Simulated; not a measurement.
# Al2Ag2Te4, PBE: a self-consistent calculation at fixed positions

Program: an electronic-structure code (development build), plane waves with its own PAW datasets. The cell is strained, with displaced atoms. It was generated, and needn't be a real material.

## Input

Lengths are in Å, energies in eV and positions fractional. Keys for the starting density, mixing and convergence are left out.

```yaml
crystal:
  lattice:
    - [0.01054, 6.361537, 0.12334]
    - [6.387018, 0.01054, 0.062713]
    - [3.139861, 3.070163, -5.856211]
  atoms:
    - { symbol: Al, position: [0.52986, 0.47364, 0.018408] }
    - { symbol: Al, position: [0.235241, 0.707522, 0.551499] }
    - { symbol: Ag, position: [0.975098, 0.012844, 0.064822] }
    - { symbol: Ag, position: [0.70804, 0.262027, 0.478713] }
    - { symbol: Te, position: [0.41291, 0.367267, 0.75257] }
    - { symbol: Te, position: [0.62787, 0.130163, 0.256615] }
    - { symbol: Te, position: [0.824543, 0.836907, 0.793572] }
    - { symbol: Te, position: [0.136219, 0.62577, 0.212041] }
kpoints:
  mp_grid: { grid: [3, 3, 3], shift: [0.0, 0.5, 0.0] }
magnetization:
  spin_polarized: false
scf:
  occupations: { method: methfessel_paxton, width: 0.2394 }
  lower_state_search: "off"
hamiltonian:
  pseudopotentials: { kind: paw }
  xc: pbe
basis:
  ecutwfc: 420
```

## Result

- Free energy: -44176.1022 eV per cell, -5522.0128 eV per atom (its zero depends on the PAW datasets)
- Energy extrapolated to zero smearing: -44176.1022 eV per cell
- Valence electrons: 108
- k-points at the start of the run: 14
- Spin: not polarised

Electrons near each atom are the smooth valence density's integral over a sphere (radii in Å: Al 1.40, Ag 1.40, Te 1.40). The spheres may overlap, only waves up to 11 Å⁻¹ are summed, and the values aren't ionic charges.

| Atom | Electrons |
|---|---|
| Al 1 | 2.29 |
| Al 2 | 1.75 |
| Ag 3 | 18.20 |
| Ag 4 | 18.37 |
| Te 5 | 14.29 |
| Te 6 | 14.52 |
| Te 7 | 14.19 |
| Te 8 | 14.14 |

Long-wave Fourier components of the smooth valence density, as the integral over the cell of the density times exp(-iG·r), in electrons:

| h k l | d, Å | Re | Im |
|---|---|---|---|
| 0 0 1 | 5.945 | 5.48 | -8.72 |
| 1 0 0 | 5.699 | 4.63 | 21.9 |
| 0 1 0 | 5.673 | 10.8 | -15.3 |
| 0 1 1 | 5.580 | 9.37 | 10.3 |
| 1 0 1 | 5.518 | 20.4 | -21.8 |
| 1 1 1 | 4.512 | 0.54 | -10.4 |
| 1 -1 0 | 4.500 | -0.01 | -3.66 |
| 1 1 0 | 3.668 | 27.6 | 46.0 |
| 1 -1 -1 | 3.611 | 25.1 | -30.6 |
| 1 -1 1 | 3.564 | 31.6 | 45.5 |
| 1 1 2 | 3.524 | 24.9 | -45.1 |
| 1 0 -1 | 3.424 | 19.1 | -1.53 |
| 0 1 -1 | 3.397 | 16.2 | 23.2 |
| 0 1 2 | 3.338 | 12.0 | -15.8 |

This state isn't known to be the ground state.
